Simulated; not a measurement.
# RhO6B2Sr, PBE: a self-consistent calculation at fixed positions

Program: an electronic-structure code (development build), plane waves with its own PAW datasets. The cell is a known structure type with other elements put in, at an estimated volume. It was generated, and needn't be a real material.

## Input

Lengths are in Å, energies in eV and positions fractional. Keys for the starting density, mixing and convergence are left out.

```yaml
crystal:
  lattice:
    - [5.155653, 0.0, 0.0]
    - [2.540329, 4.486368, 0.0]
    - [2.540329, 1.480883, 4.234909]
  atoms:
    - { symbol: Rh, position: [0.5, 0.5, 0.5] }
    - { symbol: O, position: [0.7222, 0.7222, 0.2747] }
    - { symbol: O, position: [0.2747, 0.7222, 0.7222] }
    - { symbol: O, position: [0.7222, 0.2747, 0.7222] }
    - { symbol: O, position: [0.2778, 0.2778, 0.7253] }
    - { symbol: O, position: [0.2778, 0.7253, 0.2778] }
    - { symbol: O, position: [0.7253, 0.2778, 0.2778] }
    - { symbol: B, position: [0.2505, 0.2505, 0.2505] }
    - { symbol: B, position: [0.7495, 0.7495, 0.7495] }
    - { symbol: Sr, position: [0.0, 0.0, 0.0] }
kpoints:
  mp_grid: { grid: [4, 4, 4], shift: [0.5, 0.5, 0.5] }
magnetization:
  spin_polarized: false
scf:
  occupations: { method: gaussian, width: 0.0398 }
  lower_state_search: "off"
hamiltonian:
  pseudopotentials: { kind: paw }
  xc: pbe
basis:
  ecutwfc: 420
```

## Result

- Free energy: -13632.9651 eV per cell, -1363.2965 eV per atom (its zero depends on the PAW datasets)
- Energy extrapolated to zero smearing: -13632.9640 eV per cell
- Valence electrons: 69
- k-points at the start of the run: 10
- Spin: not polarised

Electrons near each atom are the smooth valence density's integral over a sphere (radii in Å: Rh 1.40, O 0.95, B 1.15, Sr 1.40). The spheres may overlap, only waves up to 11 Å⁻¹ are summed, and the values aren't ionic charges.

| Atom | Electrons |
|---|---|
| Rh 1 | 22.21 |
| O 2 | 5.99 |
| O 3 | 5.99 |
| O 4 | 5.99 |
| O 5 | 5.99 |
| O 6 | 5.99 |
| O 7 | 5.99 |
| B 8 | 1.83 |
| B 9 | 1.83 |
| Sr 10 | 9.42 |

Long-wave Fourier components of the smooth valence density, as its integral over the cell times exp(-iG·r), in electrons:

| h k l | d, Å | Re | Im |
|---|---|---|---|
| 0 0 1 | 4.235 | -11.3 | 0.00 |
| 0 1 0 | 4.235 | -11.3 | 0.00 |
| 1 0 0 | 4.235 | -11.3 | 0.00 |
| 1 1 1 | 4.194 | -12.0 | 0.00 |
| 0 1 1 | 3.659 | 25.3 | 0.00 |
| 1 0 1 | 3.659 | 25.3 | 0.00 |
| 1 1 0 | 3.659 | 25.3 | 0.00 |
| 1 0 -1 | 2.596 | 7.37 | 0.00 |
| 0 1 -1 | 2.596 | 7.37 | 0.00 |
| 1 -1 0 | 2.596 | 7.37 | 0.00 |
| 1 1 2 | 2.578 | 7.47 | 0.00 |
| 1 2 1 | 2.578 | 7.47 | 0.00 |
| 2 1 1 | 2.578 | 7.47 | 0.00 |
| 1 1 -1 | 2.214 | -3.41 | 0.00 |

This state isn't known to be the ground state.
